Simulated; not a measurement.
# Ag2K4F8, a composed functional: a self-consistent calculation at fixed positions

Program: an electronic-structure code (development build), plane waves with its own PAW datasets. The cell matches entry 7200988 of the Crystallography Open Database, at 1.009 times its volume per atom.

## Input

Lengths are in Å, energies in eV and positions fractional. Keys for the starting density, mixing and convergence are left out.

```yaml
crystal:
  lattice:
    - [3.1004978, 6.33540735, 0.0]
    - [3.1004978, -6.33540735, 0.0]
    - [0.0, 0.0, -6.45577608]
  atoms:
    - { symbol: Ag, position: [0.5, 0.5, 0.5] }
    - { symbol: Ag, position: [0.0, 0.0, 0.0] }
    - { symbol: K, position: [0.14307, 0.85693, 0.481] }
    - { symbol: K, position: [0.35693, 0.64307, 0.981] }
    - { symbol: K, position: [0.85693, 0.14307, 0.519] }
    - { symbol: K, position: [0.64307, 0.35693, 0.019] }
    - { symbol: F, position: [0.6611, 0.3389, 0.4301] }
    - { symbol: F, position: [0.8389, 0.1611, 0.9301] }
    - { symbol: F, position: [0.3389, 0.6611, 0.5699] }
    - { symbol: F, position: [0.1611, 0.8389, 0.0699] }
    - { symbol: F, position: [0.2782, 0.2218, 0.75] }
    - { symbol: F, position: [0.2218, 0.2782, 0.25] }
    - { symbol: F, position: [0.7218, 0.7782, 0.25] }
    - { symbol: F, position: [0.7782, 0.7218, 0.75] }
kpoints:
  mp_grid: { grid: [3, 3, 3], shift: [0.0, 0.0, 0.5] }
magnetization:
  spin_polarized: false
scf:
  occupations: { method: fermi_dirac, width: 0.0792 }
  lower_state_search: "off"
hamiltonian:
  pseudopotentials: { kind: paw }
  xc: { exchange: { pbe: 0.44, slater: 0.56 }, correlation: pbe }
basis:
  ecutwfc: 420
```

## Result

- Free energy: -27351.0490 eV per cell, -1953.6464 eV per atom (its zero depends on the PAW datasets)
- Energy extrapolated to zero smearing: -27350.9848 eV per cell
- Valence electrons: 130
- k-points at the start of the run: 8
- Spin: not polarised

Electrons near each atom are the smooth valence density's integral over a sphere (radii in Å: Ag 1.40, K 1.40, F 0.96). The spheres may overlap, only waves up to 11 Å⁻¹ are summed, and the values aren't ionic charges.

| Atom | Electrons |
|---|---|
| Ag 1 | 17.99 |
| Ag 2 | 17.99 |
| K 3 | 7.83 |
| K 4 | 7.83 |
| K 5 | 7.83 |
| K 6 | 7.83 |
| F 7 | 6.64 |
| F 8 | 6.64 |
| F 9 | 6.64 |
| F 10 | 6.64 |
| F 11 | 6.62 |
| F 12 | 6.62 |
| F 13 | 6.62 |
| F 14 | 6.62 |

Long-wave Fourier components of the smooth valence density, as its integral over the cell times exp(-iG·r), in electrons:

| h k l | d, Å | Re | Im |
|---|---|---|---|
| 1 -1 0 | 6.335 | 40.7 | 0.00 |
| 1 -1 1 | 4.522 | -4.04 | 0.00 |
| 1 -1 -1 | 4.522 | 4.04 | 0.00 |
| 0 1 1 | 4.217 | 26.3 | 0.00 |
| 0 1 -1 | 4.217 | 26.3 | 0.00 |
| 1 0 1 | 4.217 | 26.3 | 0.00 |
| 1 0 -1 | 4.217 | 26.3 | 0.00 |
| 0 0 2 | 3.228 | 39.0 | 0.00 |
| 2 -2 0 | 3.168 | 10.1 | 0.00 |
| 1 1 0 | 3.100 | 46.5 | 0.00 |
| 1 -2 1 | 3.071 | 23.9 | 0.00 |
| 1 -2 -1 | 3.071 | 23.9 | 0.00 |
| 2 -1 1 | 3.071 | 23.9 | 0.00 |
| 2 -1 -1 | 3.071 | 23.9 | 0.00 |

This state isn't known to be the ground state.
